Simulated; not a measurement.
# Gd2Ni4, r2SCAN: a self-consistent calculation at fixed positions

Program: an electronic-structure code (development build), plane waves with its own PAW datasets. The cell is a slab in vacuum. It was generated, and needn't be a real material.

## Input

Lengths are in Å, energies in eV and positions fractional. Keys for the starting density, mixing and convergence are left out.

```yaml
crystal:
  lattice:
    - [5.052951, 0.0, 0.0]
    - [-0.001155, 5.044115, 0.0]
    - [0.0, 0.0, 15.428107]
  atoms:
    - { symbol: Gd, position: [0.796264, 0.18486, 0.087884] }
    - { symbol: Gd, position: [0.798317, 0.673154, 0.210112] }
    - { symbol: Ni, position: [0.280605, 0.944686, 0.133872] }
    - { symbol: Ni, position: [0.060247, 0.687976, 0.030413] }
    - { symbol: Ni, position: [0.558931, 0.68304, 0.031905] }
    - { symbol: Ni, position: [0.333458, 0.402419, 0.147192] }
kpoints:
  mp_grid: { grid: [4, 4, 1], shift: [0.0, 0.0, 0.0] }
magnetization:
  spin_polarized: false
scf:
  occupations: { method: cold, width: 0.173 }
  lower_state_search: "off"
hamiltonian:
  pseudopotentials: { kind: paw }
  xc: r2scan
basis:
  ecutwfc: 500
```

## Result

- Free energy: -42053.3684 eV per cell, -7008.8947 eV per atom (its zero depends on the PAW datasets)
- Energy extrapolated to zero smearing: -42053.4187 eV per cell
- Valence electrons: 108
- k-points at the start of the run: 10
- Spin: not polarised

Electrons near each atom are the smooth valence density's integral over a sphere (radii in Å: Gd 1.40, Ni 1.38). The spheres may overlap, only waves up to 11 Å⁻¹ are summed, and the values aren't ionic charges.

| Atom | Electrons |
|---|---|
| Gd 1 | 15.90 |
| Gd 2 | 15.85 |
| Ni 3 | 17.60 |
| Ni 4 | 17.46 |
| Ni 5 | 17.48 |
| Ni 6 | 17.53 |

Long-wave Fourier components of the smooth valence density, as its integral over the cell times exp(-iG·r), in electrons:

| h k l | d, Å | Re | Im |
|---|---|---|---|
| 0 0 1 | 15.428 | 76.9 | -60.5 |
| 0 0 2 | 7.714 | 18.1 | -69.2 |
| 0 0 3 | 5.143 | -12.8 | -37.2 |
| 1 0 0 | 5.053 | -2.95 | -2.81 |
| 0 1 0 | 5.044 | -11.7 | 25.4 |
| 1 0 1 | 4.802 | -5.30 | -1.34 |
| 1 0 -1 | 4.802 | 0.50 | -6.80 |
| 0 1 1 | 4.794 | 0.48 | 24.2 |
| 0 1 -1 | 4.794 | -14.7 | 14.1 |
| 1 0 2 | 4.227 | -9.55 | 5.40 |
| 1 0 -2 | 4.227 | 11.2 | -5.29 |
| 0 1 2 | 4.222 | 0.78 | 13.3 |
| 0 1 -2 | 4.222 | -4.21 | 11.9 |
| 0 0 4 | 3.857 | -7.03 | -9.51 |

This state isn't known to be the ground state.
